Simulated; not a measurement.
# S4Si4U4, PBE: a self-consistent calculation at fixed positions

Program: an electronic-structure code (development build), plane waves with its own PAW datasets. The cell matches entry 1537525 of the Crystallography Open Database, at 1.036 times its volume per atom.

## Input

Lengths are in Å, energies in eV and positions fractional. Keys for the starting density, mixing and convergence are left out.

```yaml
crystal:
  lattice:
    - [3.81187287, 3.81187287, 0.0]
    - [3.81187287, -3.81187287, 0.0]
    - [0.0, 0.0, 8.38369172]
  atoms:
    - { symbol: S, position: [0.0, 0.0, 0.0] }
    - { symbol: S, position: [0.5, 0.5, 0.0] }
    - { symbol: S, position: [0.0, 0.5, 0.0] }
    - { symbol: S, position: [0.5, 0.0, 0.0] }
    - { symbol: Si, position: [0.25, 0.75, 0.635] }
    - { symbol: Si, position: [0.75, 0.25, 0.635] }
    - { symbol: Si, position: [0.25, 0.25, 0.365] }
    - { symbol: Si, position: [0.75, 0.75, 0.365] }
    - { symbol: U, position: [0.25, 0.75, 0.284], spin: 2.0 }
    - { symbol: U, position: [0.75, 0.25, 0.284], spin: 2.0 }
    - { symbol: U, position: [0.25, 0.25, 0.716], spin: 2.0 }
    - { symbol: U, position: [0.75, 0.75, 0.716], spin: 2.0 }
kpoints:
  mp_grid: { grid: [4, 4, 2], shift: [0.0, 0.0, 0.5] }
magnetization:
  spin_polarized: true
scf:
  occupations: { method: cold, width: 0.1596 }
hamiltonian:
  pseudopotentials: { kind: paw }
  xc: pbe
basis:
  ecutwfc: 420
```

## Result

- Free energy: -62515.2705 eV per cell, -5209.6059 eV per atom (its zero depends on the PAW datasets)
- Energy extrapolated to zero smearing: -62515.2872 eV per cell
- Valence electrons: 96
- k-points at the start of the run: 16 (the crystal's symmetry wasn't imposed)
- Spin: collinear
- Total spin moment of the cell: about 0.0 μB

Electrons near each atom are the smooth valence density's integral over a sphere (radii in Å: S 1.32, Si 1.40, U 1.40). The spheres may overlap, only waves up to 11 Å⁻¹ are summed, and the values aren't ionic charges. The spin moments are the program's own, from other spheres that don't overlap.

| Atom | Electrons | Spin moment, μB |
|---|---|---|
| S 1 | 5.19 | 0.00 |
| S 2 | 5.19 | 0.00 |
| S 3 | 5.19 | 0.00 |
| S 4 | 5.19 | 0.00 |
| Si 5 | 3.51 | 0.04 |
| Si 6 | 3.51 | 0.04 |
| Si 7 | 3.51 | -0.04 |
| Si 8 | 3.51 | -0.04 |
| U 9 | 10.94 | 1.38 |
| U 10 | 10.94 | 1.38 |
| U 11 | 10.94 | -1.38 |
| U 12 | 10.94 | -1.37 |

Long-wave Fourier components of the smooth valence density, as the integral over the cell of the density times exp(-iG·r), in electrons:

| h k l | d, Å | Re | Im |
|---|---|---|---|
| 0 0 1 | 8.384 | 1.96 | 0.00 |
| 0 0 2 | 4.192 | -16.0 | 0.00 |
| 1 1 1 | 3.470 | 0.00 | -21.5 |
| 1 1 -1 | 3.470 | 0.00 | 21.5 |
| 1 -1 1 | 3.470 | 0.00 | 21.5 |
| 1 -1 -1 | 3.470 | 0.00 | -21.5 |
| 1 1 2 | 2.820 | 0.00 | 4.52 |
| 1 1 -2 | 2.820 | 0.00 | -4.52 |
| 1 -1 2 | 2.820 | 0.00 | -4.52 |
| 1 -1 -2 | 2.820 | 0.00 | 4.52 |
| 0 0 3 | 2.795 | 23.8 | 0.00 |
| 0 2 0 | 2.695 | -12.1 | 0.00 |
| 2 0 0 | 2.695 | -12.1 | 0.00 |
| 0 2 1 | 2.566 | 12.3 | 0.00 |

This state isn't known to be the ground state. An open f shell has many self-consistent states, and a run often ends in a higher one.
